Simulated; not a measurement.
# Ti2Sn2Nd2, ωPBEh: a self-consistent calculation at fixed positions

Program: an electronic-structure code (development build), plane waves with its own PAW datasets. The cell is a known structure type with other elements put in, at an estimated volume. It was generated, and needn't be a real material.

## Input

Lengths are in Å, energies in eV and positions fractional. Keys for the starting density, mixing and convergence are left out.

```yaml
crystal:
  lattice:
    - [4.308639, 0.0, 0.0]
    - [0.0, 4.308639, 0.0]
    - [0.0, 0.0, 8.214719]
  atoms:
    - { symbol: Ti, position: [0.75, 0.25, 0.0] }
    - { symbol: Ti, position: [0.25, 0.75, 0.0] }
    - { symbol: Sn, position: [0.25, 0.25, 0.225] }
    - { symbol: Sn, position: [0.75, 0.75, 0.775] }
    - { symbol: Nd, position: [0.25, 0.25, 0.652] }
    - { symbol: Nd, position: [0.75, 0.75, 0.348] }
kpoints:
  mp_grid: { grid: [3, 3, 1], shift: [0, 0, 0] }
magnetization:
  spin_polarized: false
scf:
  occupations: { method: fermi_dirac, width: 0.0548 }
hamiltonian:
  pseudopotentials: { kind: paw }
  xc: wpbeh
basis:
  ecutwfc: 420
```

## Result

The hybrid ran on the mesh above. Its free energy and density were then corrected to a 4×4×3 mesh, by adding the change that a PBE run showed between the two meshes.

- Free energy: -31702.4535 eV per cell, -5283.7423 eV per atom (its zero depends on the PAW datasets)
- Valence electrons: 80
- Spin: not polarised

Electrons near each atom are the smooth valence density's integral over a sphere (radii in Å: Ti 1.40, Sn 1.40, Nd 1.40). The spheres may overlap, only waves up to 11 Å⁻¹ are summed, and the values aren't ionic charges.

| Atom | Electrons |
|---|---|
| Ti 1 | 10.69 |
| Ti 2 | 10.69 |
| Sn 3 | 12.55 |
| Sn 4 | 12.55 |
| Nd 5 | 11.49 |
| Nd 6 | 11.49 |

Long-wave Fourier components of the smooth valence density, as its integral over the cell times exp(-iG·r), in electrons:

| h k l | d, Å | Re | Im |
|---|---|---|---|
| 0 0 1 | 8.215 | 12.0 | 0.00 |
| 0 1 0 | 4.309 | 0.05 | 0.00 |
| 0 0 2 | 4.107 | -7.84 | 0.00 |
| 0 1 1 | 3.816 | -5.63 | 0.00 |
| 0 1 -1 | 3.816 | 5.65 | 0.00 |
| 1 0 1 | 3.816 | -5.64 | 0.00 |
| 1 0 -1 | 3.816 | 5.64 | 0.00 |
| 1 1 0 | 3.047 | -15.5 | 0.00 |
| 1 -1 0 | 3.047 | 15.5 | 0.00 |
| 0 1 2 | 2.973 | -17.0 | 0.00 |
| 0 1 -2 | 2.973 | 17.1 | 0.00 |
| 1 0 2 | 2.973 | -17.0 | 0.00 |
| 1 0 -2 | 2.973 | 17.0 | 0.00 |
| 1 1 1 | 2.857 | 18.4 | 0.00 |

This state isn't known to be the ground state.
